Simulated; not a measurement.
# La2NiO4, r2SCAN +U: a self-consistent calculation at fixed positions

Program: an electronic-structure code (development build), plane waves with its own PAW datasets. The cell is a known structure type with other elements put in, at an estimated volume. It was generated, and needn't be a real material.

## Input

Lengths are in Å, energies in eV and positions fractional. Keys for the starting density, mixing and convergence are left out.

```yaml
crystal:
  lattice:
    - [0.0, 3.84489112, 0.0]
    - [3.84489112, 0.0, 0.0]
    - [1.92244506, 1.92244506, -6.23656357]
  atoms:
    - { symbol: La, position: [0.355, 0.355, 0.29] }
    - { symbol: La, position: [0.645, 0.645, 0.71] }
    - { symbol: Ni, position: [0.0, 0.0, 0.0] }
    - { symbol: O, position: [0.5, 0.0, 0.0] }
    - { symbol: O, position: [0.0, 0.5, 0.0] }
    - { symbol: O, position: [0.152, 0.152, 0.696] }
    - { symbol: O, position: [0.848, 0.848, 0.304] }
kpoints:
  mp_grid: { grid: [5, 5, 3], shift: [0.5, 0.5, 0.0] }
magnetization:
  spin_polarized: true
scf:
  occupations: { method: fermi_dirac }
hamiltonian:
  pseudopotentials: { kind: paw }
  xc: r2scan
  hubbard:
    projectors: all-electron-ortho-atomic
    sites: [{ species: Ni, l: d, u_eff: 5.73 }]
basis:
  ecutwfc: 500
```

## Result

- Free energy: -20656.4004 eV per cell, -2950.9143 eV per atom (its zero depends on the PAW datasets)
- Energy extrapolated to zero smearing: -20656.3868 eV per cell
- Valence electrons: 64
- k-points at the start of the run: 24
- Spin: collinear
- Total spin moment of the cell: about 1.9 μB

Electrons near each atom are the smooth valence density's integral over a sphere (radii in Å: La 1.40, Ni 1.38, O 0.95). The spheres may overlap, only waves up to 11 Å⁻¹ are summed, and the values aren't ionic charges. The spin moments are the program's own, from other spheres that don't overlap.

| Atom | Electrons | Spin moment, μB |
|---|---|---|
| La 1 | 8.16 | 0.01 |
| La 2 | 8.16 | 0.01 |
| Ni 3 | 18.84 | 1.64 |
| O 4 | 5.78 | 0.04 |
| O 5 | 5.78 | 0.04 |
| O 6 | 5.70 | 0.03 |
| O 7 | 5.70 | 0.03 |

Eigenvalues of the Hubbard occupation matrices (spin up; spin down):

- Ni 3 3d: 0.96 0.99 0.99 0.99 0.99; 0.15 0.15 0.99 0.99 0.99

Long-wave Fourier components of the smooth valence density, as its integral over the cell times exp(-iG·r), in electrons:

| h k l | d, Å | Re | Im |
|---|---|---|---|
| 0 0 1 | 6.237 | 20.2 | 0.00 |
| 0 1 0 | 3.674 | 13.9 | 0.00 |
| 0 1 1 | 3.674 | 13.9 | 0.00 |
| 1 0 0 | 3.674 | 13.9 | 0.00 |
| 1 0 1 | 3.674 | 13.9 | 0.00 |
| 0 0 2 | 3.118 | 8.31 | 0.00 |
| 0 1 2 | 2.823 | 11.2 | 0.00 |
| 1 0 2 | 2.823 | 11.2 | 0.00 |
| 0 1 -1 | 2.823 | 11.2 | 0.00 |
| 1 0 -1 | 2.823 | 11.2 | 0.00 |
| 1 1 1 | 2.719 | 19.6 | 0.00 |
| 1 -1 0 | 2.719 | 19.6 | 0.00 |
| 1 1 0 | 2.492 | 0.16 | 0.00 |
| 1 1 2 | 2.492 | 0.16 | 0.00 |

This state isn't known to be the ground state.
